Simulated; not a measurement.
# Ni2Hg8Ca2, a composed functional: a self-consistent calculation at fixed positions

Program: an electronic-structure code (development build), plane waves with its own PAW datasets. The cell is a known structure type with other elements put in, at an estimated volume. It was generated, and needn't be a real material.

## Input

Lengths are in Å, energies in eV and positions fractional. Keys for the starting density, mixing and convergence are left out.

```yaml
crystal:
  lattice:
    - [4.403143, 0.0, 0.0]
    - [2.201572, -8.278529, 0.0]
    - [0.0, 0.0, -7.297552]
  atoms:
    - { symbol: Ni, position: [0.776, 0.448, 0.75] }
    - { symbol: Ni, position: [0.224, 0.552, 0.25] }
    - { symbol: Hg, position: [0.927, 0.146, 0.75] }
    - { symbol: Hg, position: [0.073, 0.854, 0.25] }
    - { symbol: Hg, position: [0.5, 0.0, 0.0] }
    - { symbol: Hg, position: [0.5, 0.0, 0.5] }
    - { symbol: Ca, position: [0.118, 0.764, 0.75] }
    - { symbol: Ca, position: [0.882, 0.236, 0.25] }
    - { symbol: Hg, position: [0.3154, 0.3692, 0.953] }
    - { symbol: Hg, position: [0.6846, 0.6308, 0.453] }
    - { symbol: Hg, position: [0.6846, 0.6308, 0.047] }
    - { symbol: Hg, position: [0.3154, 0.3692, 0.547] }
kpoints:
  mp_grid: { grid: [4, 2, 3], shift: [0.5, 0.5, 0.5] }
magnetization:
  spin_polarized: false
scf:
  occupations: { method: fermi_dirac, width: 0.0429 }
  lower_state_search: "off"
hamiltonian:
  pseudopotentials: { kind: paw }
  xc: { exchange: rpw86, correlation: pbe }
basis:
  ecutwfc: 420
```

## Result

- Free energy: -126564.1694 eV per cell, -10547.0141 eV per atom (its zero depends on the PAW datasets)
- Energy extrapolated to zero smearing: -126564.1464 eV per cell
- Valence electrons: 216
- k-points at the start of the run: 8
- Spin: not polarised

Electrons near each atom are the smooth valence density's integral over a sphere (radii in Å: Ni 1.38, Hg 1.40, Ca 1.40). The spheres may overlap, only waves up to 11 Å⁻¹ are summed, and the values aren't ionic charges.

| Atom | Electrons |
|---|---|
| Ni 1 | 17.62 |
| Ni 2 | 17.62 |
| Hg 3 | 18.65 |
| Hg 4 | 18.65 |
| Hg 5 | 18.59 |
| Hg 6 | 18.59 |
| Ca 7 | 8.37 |
| Ca 8 | 8.37 |
| Hg 9 | 18.65 |
| Hg 10 | 18.65 |
| Hg 11 | 18.65 |
| Hg 12 | 18.65 |

Long-wave Fourier components of the smooth valence density, as its integral over the cell times exp(-iG·r), in electrons:

| h k l | d, Å | Re | Im |
|---|---|---|---|
| 0 1 0 | 8.278 | -22.0 | 0.00 |
| 0 1 1 | 5.474 | 36.5 | 0.00 |
| 0 1 -1 | 5.474 | -36.5 | 0.00 |
| 1 0 0 | 4.255 | -12.7 | 0.00 |
| 1 1 0 | 4.255 | -12.7 | 0.00 |
| 0 2 0 | 4.139 | 29.2 | 0.00 |
| 1 0 1 | 3.676 | -18.0 | 0.00 |
| 1 0 -1 | 3.676 | 18.0 | 0.00 |
| 1 1 1 | 3.676 | 18.1 | 0.00 |
| 1 1 -1 | 3.676 | -18.1 | 0.00 |
| 0 0 2 | 3.649 | 5.24 | 0.00 |
| 0 2 1 | 3.600 | -9.07 | 0.00 |
| 0 2 -1 | 3.600 | 9.07 | 0.00 |
| 1 2 0 | 3.442 | 8.86 | 0.00 |

This state isn't known to be the ground state.
